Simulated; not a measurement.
# NdTaBa2O6, r2SCAN: a self-consistent calculation at fixed positions

Program: an electronic-structure code (development build), plane waves with its own PAW datasets. The cell is a known structure type with other elements put in, at an estimated volume. It was generated, and needn't be a real material.

## Input

Lengths are in Å, energies in eV and positions fractional. Keys for the starting density, mixing and convergence are left out.

```yaml
crystal:
  lattice:
    - [0.0, 4.38973708, 4.38973708]
    - [4.38973708, 0.0, 4.38973708]
    - [4.38973708, 4.38973708, 0.0]
  atoms:
    - { symbol: Nd, position: [0.0, 0.0, 0.0], spin: 3.0 }
    - { symbol: Ta, position: [0.5, 0.5, 0.5] }
    - { symbol: Ba, position: [0.25, 0.25, 0.25] }
    - { symbol: Ba, position: [0.75, 0.75, 0.75] }
    - { symbol: O, position: [0.726665056, 0.273334944, 0.273334944] }
    - { symbol: O, position: [0.273334944, 0.726665056, 0.726665056] }
    - { symbol: O, position: [0.273334944, 0.726665056, 0.273334944] }
    - { symbol: O, position: [0.726665056, 0.273334944, 0.726665056] }
    - { symbol: O, position: [0.273334944, 0.273334944, 0.726665056] }
    - { symbol: O, position: [0.726665056, 0.726665056, 0.273334944] }
kpoints:
  mp_grid: { grid: [4, 4, 4], shift: [0.0, 0.0, 0.0] }
magnetization:
  spin_polarized: true
scf:
  occupations: { method: fermi_dirac }
hamiltonian:
  pseudopotentials: { kind: paw }
  xc: r2scan
basis:
  ecutwfc: 500
```

## Result

- Free energy: -32647.9339 eV per cell, -3264.7934 eV per atom (its zero depends on the PAW datasets)
- Energy extrapolated to zero smearing: -32647.9339 eV per cell
- Valence electrons: 83
- k-points at the start of the run: 8
- Spin: collinear
- Total spin moment of the cell: about 3.0 μB

Electrons near each atom are the smooth valence density's integral over a sphere (radii in Å: Nd 1.40, Ta 1.40, Ba 1.40, O 0.95). The spheres may overlap, only waves up to 11 Å⁻¹ are summed, and the values aren't ionic charges. The spin moments are the program's own, from other spheres that don't overlap.

| Atom | Electrons | Spin moment, μB |
|---|---|---|
| Nd 1 | 11.52 | 2.93 |
| Ta 2 | 11.85 | 0.00 |
| Ba 3 | 7.29 | 0.00 |
| Ba 4 | 7.29 | 0.00 |
| O 5 | 5.73 | -0.01 |
| O 6 | 5.73 | -0.01 |
| O 7 | 5.73 | -0.01 |
| O 8 | 5.73 | -0.01 |
| O 9 | 5.73 | -0.01 |
| O 10 | 5.73 | -0.01 |

Long-wave Fourier components of the smooth valence density, as its integral over the cell times exp(-iG·r), in electrons:

| h k l | d, Å | Re | Im |
|---|---|---|---|
| 0 0 1 | 5.069 | -4.34 | 0.00 |
| 0 1 0 | 5.069 | -4.34 | 0.00 |
| 1 0 0 | 5.069 | -4.34 | 0.00 |
| 1 1 1 | 5.069 | -4.34 | 0.00 |
| 0 1 1 | 4.390 | 18.2 | 0.00 |
| 1 0 1 | 4.390 | 18.2 | 0.00 |
| 1 1 0 | 4.390 | 18.2 | 0.00 |
| 0 1 -1 | 3.104 | 12.1 | 0.00 |
| 1 0 -1 | 3.104 | 12.1 | 0.00 |
| 1 1 2 | 3.104 | 12.1 | 0.00 |
| 1 2 1 | 3.104 | 12.1 | 0.00 |
| 1 -1 0 | 3.104 | 12.1 | 0.00 |
| 2 1 1 | 3.104 | 12.1 | 0.00 |
| 0 1 2 | 2.647 | 1.19 | 0.00 |

This state isn't known to be the ground state. An open f shell has many self-consistent states, and a run often ends in a higher one.
